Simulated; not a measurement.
# Tm2As4Cu2, a composed functional: a self-consistent calculation at fixed positions

Program: an electronic-structure code (development build), plane waves with its own PAW datasets. The cell matches entry 8100828 of the Crystallography Open Database, at 1.014 times its volume per atom.

## Input

Lengths are in Å, energies in eV and positions fractional. Keys for the starting density, mixing and convergence are left out.

```yaml
crystal:
  lattice:
    - [3.87251309, 0.0, 0.0]
    - [0.0, 3.87251309, 0.0]
    - [0.0, 0.0, 9.82496964]
  atoms:
    - { symbol: Tm, position: [0.25, 0.25, 0.23632] }
    - { symbol: Tm, position: [0.75, 0.75, 0.76368] }
    - { symbol: As, position: [0.75, 0.25, 0.0] }
    - { symbol: As, position: [0.25, 0.75, 0.0] }
    - { symbol: As, position: [0.75, 0.75, 0.33565] }
    - { symbol: As, position: [0.25, 0.25, 0.66435] }
    - { symbol: Cu, position: [0.75, 0.25, 0.5] }
    - { symbol: Cu, position: [0.25, 0.75, 0.5] }
kpoints:
  mp_grid: { grid: [5, 5, 2], shift: [0.5, 0.5, 0.0] }
magnetization:
  spin_polarized: false
scf:
  occupations: { method: methfessel_paxton, width: 0.019 }
  lower_state_search: standard
hamiltonian:
  pseudopotentials: { kind: paw }
  xc: { exchange: r2scan, correlation: pbesol }
basis:
  ecutwfc: 500
```

## Result

- Free energy: -58625.5319 eV per cell, -7328.1915 eV per atom (its zero depends on the PAW datasets)
- Energy extrapolated to zero smearing: -58625.5318 eV per cell
- Valence electrons: 144
- k-points at the start of the run: 12
- Spin: not polarised

Electrons near each atom are the smooth valence density's integral over a sphere (radii in Å: Tm 1.40, As 1.40, Cu 1.40). The spheres may overlap, only waves up to 11 Å⁻¹ are summed, and the values aren't ionic charges.

| Atom | Electrons |
|---|---|
| Tm 1 | 20.89 |
| Tm 2 | 20.89 |
| As 3 | 14.12 |
| As 4 | 14.12 |
| As 5 | 14.35 |
| As 6 | 14.35 |
| Cu 7 | 18.67 |
| Cu 8 | 18.67 |

Long-wave Fourier components of the smooth valence density, as its integral over the cell times exp(-iG·r), in electrons:

| h k l | d, Å | Re | Im |
|---|---|---|---|
| 0 0 1 | 9.825 | -19.2 | 0.00 |
| 0 0 2 | 4.912 | 8.96 | 0.00 |
| 0 1 1 | 3.603 | -15.1 | 0.00 |
| 0 1 -1 | 3.603 | 15.1 | 0.00 |
| 1 0 1 | 3.603 | -15.1 | 0.00 |
| 1 0 -1 | 3.603 | 15.1 | 0.00 |
| 0 0 3 | 3.275 | 3.67 | 0.00 |
| 0 1 2 | 3.041 | -23.4 | 0.00 |
| 0 1 -2 | 3.041 | 23.4 | 0.00 |
| 1 0 2 | 3.041 | -23.4 | 0.00 |
| 1 0 -2 | 3.041 | 23.4 | 0.00 |
| 1 1 0 | 2.738 | -1.79 | 0.00 |
| 1 -1 0 | 2.738 | 1.79 | 0.00 |
| 1 1 1 | 2.638 | -2.05 | 0.00 |

This state isn't known to be the ground state.
